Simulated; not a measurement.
# Pb2S2Ni3, r2SCAN: a self-consistent calculation at fixed positions

Program: an electronic-structure code (development build), plane waves with its own PAW datasets. The cell is a known structure type with other elements put in, at an estimated volume. It was generated, and needn't be a real material.

## Input

Lengths are in Å, energies in eV and positions fractional. Keys for the starting density, mixing and convergence are left out.

```yaml
crystal:
  lattice:
    - [5.534947, 0.0, 0.0]
    - [2.710393, 4.825913, 0.0]
    - [2.710393, 1.586361, 4.557728]
  atoms:
    - { symbol: Pb, position: [0.5, 0.5, 0.5] }
    - { symbol: S, position: [0.215, 0.215, 0.215] }
    - { symbol: S, position: [0.785, 0.785, 0.785] }
    - { symbol: Pb, position: [0.0, 0.0, 0.0] }
    - { symbol: Ni, position: [0.0, 0.5, 0.5] }
    - { symbol: Ni, position: [0.5, 0.0, 0.5] }
    - { symbol: Ni, position: [0.5, 0.5, 0.0] }
kpoints:
  mp_grid: { grid: [4, 4, 4], shift: [0.0, 0.0, 0.0] }
magnetization:
  spin_polarized: false
scf:
  occupations: { method: gaussian, width: 0.0711 }
  lower_state_search: "off"
hamiltonian:
  pseudopotentials: { kind: paw }
  xc: r2scan
total_charge: 1
basis:
  ecutwfc: 500
```

## Result

- Free energy: -43203.9225 eV per cell, -6171.9889 eV per atom (its zero depends on the PAW datasets)
- Energy extrapolated to zero smearing: -43203.9137 eV per cell
- Valence electrons: 93
- k-points at the start of the run: 13
- Spin: not polarised

Electrons near each atom are the smooth valence density's integral over a sphere (radii in Å: Pb 1.40, S 1.32, Ni 1.38). The spheres may overlap, only waves up to 11 Å⁻¹ are summed, and the values aren't ionic charges.

| Atom | Electrons |
|---|---|
| Pb 1 | 11.93 |
| S 2 | 5.33 |
| S 3 | 5.33 |
| Pb 4 | 11.92 |
| Ni 5 | 17.66 |
| Ni 6 | 17.66 |
| Ni 7 | 17.66 |

Long-wave Fourier components of the smooth valence density, as its integral over the cell times exp(-iG·r), in electrons:

| h k l | d, Å | Re | Im |
|---|---|---|---|
| 0 0 1 | 4.558 | -13.9 | 0.00 |
| 0 1 0 | 4.558 | -13.9 | 0.00 |
| 1 0 0 | 4.558 | -13.9 | 0.00 |
| 1 1 1 | 4.496 | 42.1 | 0.00 |
| 0 1 1 | 3.933 | -3.05 | 0.00 |
| 1 0 1 | 3.933 | -3.05 | 0.00 |
| 1 1 0 | 3.933 | -3.05 | 0.00 |
| 0 1 -1 | 2.796 | 5.17 | 0.00 |
| 1 0 -1 | 2.796 | 5.17 | 0.00 |
| 1 -1 0 | 2.796 | 5.17 | 0.00 |
| 1 1 2 | 2.767 | 3.41 | 0.00 |
| 1 2 1 | 2.767 | 3.41 | 0.00 |
| 2 1 1 | 2.767 | 3.41 | 0.00 |
| 1 -1 1 | 2.383 | 36.4 | 0.00 |

This state isn't known to be the ground state.
